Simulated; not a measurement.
# HSiGaCaSrF2, r2SCAN: a self-consistent calculation at fixed positions

Program: an electronic-structure code (development build), plane waves with its own PAW datasets. The cell is a stack of two films. It was generated, and needn't be a real material.

## Input

Lengths are in Å, energies in eV and positions fractional. Keys for the starting density, mixing and convergence are left out.

```yaml
crystal:
  lattice:
    - [4.012724, -0.124732, -0.051127]
    - [-2.114383, 3.552896, 0.0822]
    - [-0.104262, 0.133365, 8.226887]
  atoms:
    - { symbol: H, position: [0.35162, 0.316752, 0.39926] }
    - { symbol: Si, position: [0.012041, 0.64864, 0.125569] }
    - { symbol: Ga, position: [0.357727, 0.330923, 0.189014] }
    - { symbol: Ca, position: [0.69524, 0.997362, 0.44] }
    - { symbol: Sr, position: [0.378763, 0.944198, 0.794333] }
    - { symbol: F, position: [0.049618, 0.259682, 0.896935] }
    - { symbol: F, position: [0.726566, 0.603231, 0.69144] }
kpoints:
  mp_grid: { grid: [5, 5, 3], shift: [0.0, 0.5, 0.5] }
magnetization:
  spin_polarized: false
scf:
  occupations: { method: fermi_dirac, width: 0.0122 }
  lower_state_search: "off"
hamiltonian:
  pseudopotentials: { kind: paw }
  xc: r2scan
basis:
  ecutwfc: 500
```

## Result

- Free energy: -11447.0310 eV per cell, -1635.2901 eV per atom (its zero depends on the PAW datasets)
- Energy extrapolated to zero smearing: -11447.0310 eV per cell
- Valence electrons: 52
- k-points at the start of the run: 38
- Spin: not polarised

Electrons near each atom are the smooth valence density's integral over a sphere (radii in Å: H 0.66, Si 1.40, Ga 1.40, Ca 1.40, Sr 1.40, F 0.96). The spheres may overlap, only waves up to 11 Å⁻¹ are summed, and the values aren't ionic charges.

| Atom | Electrons |
|---|---|
| H 1 | 0.69 |
| Si 2 | 3.42 |
| Ga 3 | 12.43 |
| Ca 4 | 8.45 |
| Sr 5 | 8.12 |
| F 6 | 6.75 |
| F 7 | 6.75 |

Long-wave Fourier components of the smooth valence density, as its integral over the cell times exp(-iG·r), in electrons:

| h k l | d, Å | Re | Im |
|---|---|---|---|
| 0 0 1 | 8.222 | 3.40 | 1.07 |
| 0 0 2 | 4.111 | -10.6 | 1.55 |
| 1 -1 0 | 3.569 | 8.15 | 2.18 |
| 0 1 0 | 3.484 | 0.24 | -8.32 |
| 1 0 0 | 3.385 | -6.20 | -2.22 |
| 1 -1 -1 | 3.319 | 0.19 | 6.46 |
| 0 1 1 | 3.245 | -13.6 | -4.18 |
| 1 -1 1 | 3.230 | 4.43 | -8.57 |
| 0 1 -1 | 3.173 | 3.89 | -9.91 |
| 1 0 -1 | 3.135 | 10.6 | -16.2 |
| 1 0 1 | 3.124 | -1.57 | -7.07 |
| 1 -1 -2 | 2.746 | 5.13 | 19.3 |
| 0 0 3 | 2.741 | -10.8 | -2.74 |
| 0 1 2 | 2.700 | 8.77 | 11.4 |

This state isn't known to be the ground state.
